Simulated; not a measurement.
# Cu2Sc2S4, revPBE: a self-consistent calculation at fixed positions

Program: an electronic-structure code (development build), plane waves with its own PAW datasets. The cell is a known structure type with other elements put in, at an estimated volume. It was generated, and needn't be a real material.

## Input

Lengths are in Å, energies in eV and positions fractional. Keys for the starting density, mixing and convergence are left out.

```yaml
crystal:
  lattice:
    - [3.73325294, 0.0, 0.0]
    - [-1.86662597, 3.23309691, 0.0]
    - [0.0, 0.0, 13.22270205]
  atoms:
    - { symbol: Cu, position: [0.3333, 0.6667, 0.25] }
    - { symbol: Cu, position: [0.6666, 0.3333, 0.75] }
    - { symbol: Sc, position: [0.0, 0.0, 0.5] }
    - { symbol: Sc, position: [0.0, 0.0, 0.0] }
    - { symbol: S, position: [0.3333, 0.6667, 0.08928] }
    - { symbol: S, position: [0.6666, 0.3333, 0.58928] }
    - { symbol: S, position: [0.3333, 0.6667, 0.41072] }
    - { symbol: S, position: [0.6667, 0.3334, 0.91072] }
kpoints:
  mp_grid: { grid: [6, 6, 2], shift: [0.0, 0.0, 0.5] }
magnetization:
  spin_polarized: false
scf:
  occupations: { method: gaussian, width: 0.0863 }
  lower_state_search: "off"
hamiltonian:
  pseudopotentials: { kind: paw }
  xc: revpbe
basis:
  ecutwfc: 420
```

## Result

- Free energy: -21162.4255 eV per cell, -2645.3032 eV per atom (its zero depends on the PAW datasets)
- Energy extrapolated to zero smearing: -21162.4255 eV per cell
- Valence electrons: 84
- k-points at the start of the run: 36
- Spin: not polarised

Electrons near each atom are the smooth valence density's integral over a sphere (radii in Å: Cu 1.40, Sc 1.40, S 1.32). The spheres may overlap, only waves up to 11 Å⁻¹ are summed, and the values aren't ionic charges.

| Atom | Electrons |
|---|---|
| Cu 1 | 18.66 |
| Cu 2 | 18.66 |
| Sc 3 | 9.87 |
| Sc 4 | 9.87 |
| S 5 | 5.66 |
| S 6 | 5.66 |
| S 7 | 5.66 |
| S 8 | 5.66 |

Long-wave Fourier components of the smooth valence density, as the integral over the cell of the density times exp(-iG·r), in electrons:

| h k l | d, Å | Re | Im |
|---|---|---|---|
| 0 0 2 | 6.611 | -7.75 | 0.00 |
| 0 0 4 | 3.306 | 36.2 | 0.00 |
| 0 1 0 | 3.233 | -7.71 | 0.00 |
| 1 0 0 | 3.233 | -7.72 | -0.01 |
| 1 -1 0 | 3.233 | -7.72 | -0.01 |
| 0 1 1 | 3.141 | 31.0 | 0.00 |
| 0 1 -1 | 3.141 | -31.0 | 0.00 |
| 1 0 1 | 3.141 | -31.0 | -0.01 |
| 1 0 -1 | 3.141 | 31.0 | 0.01 |
| 1 -1 1 | 3.141 | 31.0 | 0.01 |
| 1 -1 -1 | 3.141 | -31.0 | -0.01 |
| 0 1 2 | 2.904 | 24.4 | 0.00 |
| 0 1 -2 | 2.904 | 24.4 | 0.00 |
| 1 0 2 | 2.904 | 24.4 | 0.01 |

This state isn't known to be the ground state.
